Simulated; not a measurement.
# Si2Cl6, r2SCAN: a self-consistent calculation at fixed positions

Program: an electronic-structure code (development build), plane waves with its own PAW datasets. The cell is disordered. It was generated, and needn't be a real material.

## Input

Lengths are in Å, energies in eV and positions fractional. Keys for the starting density, mixing and convergence are left out.

```yaml
crystal:
  lattice:
    - [5.741971, 0.923086, -0.008544]
    - [-0.490926, 6.703752, 0.602045]
    - [-0.80554, 0.806076, 6.494286]
  atoms:
    - { symbol: Si, position: [0.113263, 0.618826, 0.856173] }
    - { symbol: Si, position: [0.65143, 0.427394, 0.037783] }
    - { symbol: Cl, position: [0.587227, 0.945287, 0.352869] }
    - { symbol: Cl, position: [0.737728, 0.00703, 0.80707] }
    - { symbol: Cl, position: [0.98227, 0.587664, 0.377252] }
    - { symbol: Cl, position: [0.068549, 0.128018, 0.34115] }
    - { symbol: Cl, position: [0.512412, 0.420111, 0.501842] }
    - { symbol: Cl, position: [0.236656, 0.136238, 0.899098] }
kpoints:
  mp_grid: { grid: [3, 3, 3], shift: [0.5, 0.5, 0.0] }
magnetization:
  spin_polarized: false
scf:
  occupations: { method: methfessel_paxton, width: 0.0658 }
  lower_state_search: "off"
hamiltonian:
  pseudopotentials: { kind: paw }
  xc: r2scan
basis:
  ecutwfc: 500
```

## Result

- Free energy: -7772.8518 eV per cell, -971.6065 eV per atom (its zero depends on the PAW datasets)
- Energy extrapolated to zero smearing: -7772.8509 eV per cell
- Valence electrons: 50
- k-points at the start of the run: 14
- Spin: not polarised

Electrons near each atom are the smooth valence density's integral over a sphere (radii in Å: Si 1.40, Cl 1.28). The spheres may overlap, only waves up to 11 Å⁻¹ are summed, and the values aren't ionic charges.

| Atom | Electrons |
|---|---|
| Si 1 | 2.26 |
| Si 2 | 2.25 |
| Cl 3 | 5.90 |
| Cl 4 | 5.95 |
| Cl 5 | 5.96 |
| Cl 6 | 5.92 |
| Cl 7 | 5.97 |
| Cl 8 | 5.95 |

Long-wave Fourier components of the smooth valence density, as its integral over the cell times exp(-iG·r), in electrons:

| h k l | d, Å | Re | Im |
|---|---|---|---|
| 0 1 0 | 6.545 | 5.11 | -6.33 |
| 0 0 1 | 6.384 | -6.11 | -3.36 |
| 1 0 0 | 5.749 | 0.76 | 2.12 |
| 0 1 1 | 5.205 | 6.58 | 0.53 |
| 1 1 0 | 4.580 | -5.72 | 2.91 |
| 1 0 -1 | 4.565 | 1.42 | -0.06 |
| 0 1 -1 | 4.122 | 3.18 | -3.70 |
| 1 -1 0 | 4.099 | 3.77 | 0.32 |
| 1 0 1 | 4.029 | 1.64 | -5.41 |
| 1 -1 -1 | 3.884 | 1.00 | -2.33 |
| 1 1 1 | 3.833 | -6.01 | 0.45 |
| 1 1 -1 | 3.618 | 3.87 | -4.71 |
| 0 2 0 | 3.272 | 10.7 | -5.92 |
| 0 2 1 | 3.228 | -3.41 | -3.34 |

This state isn't known to be the ground state.
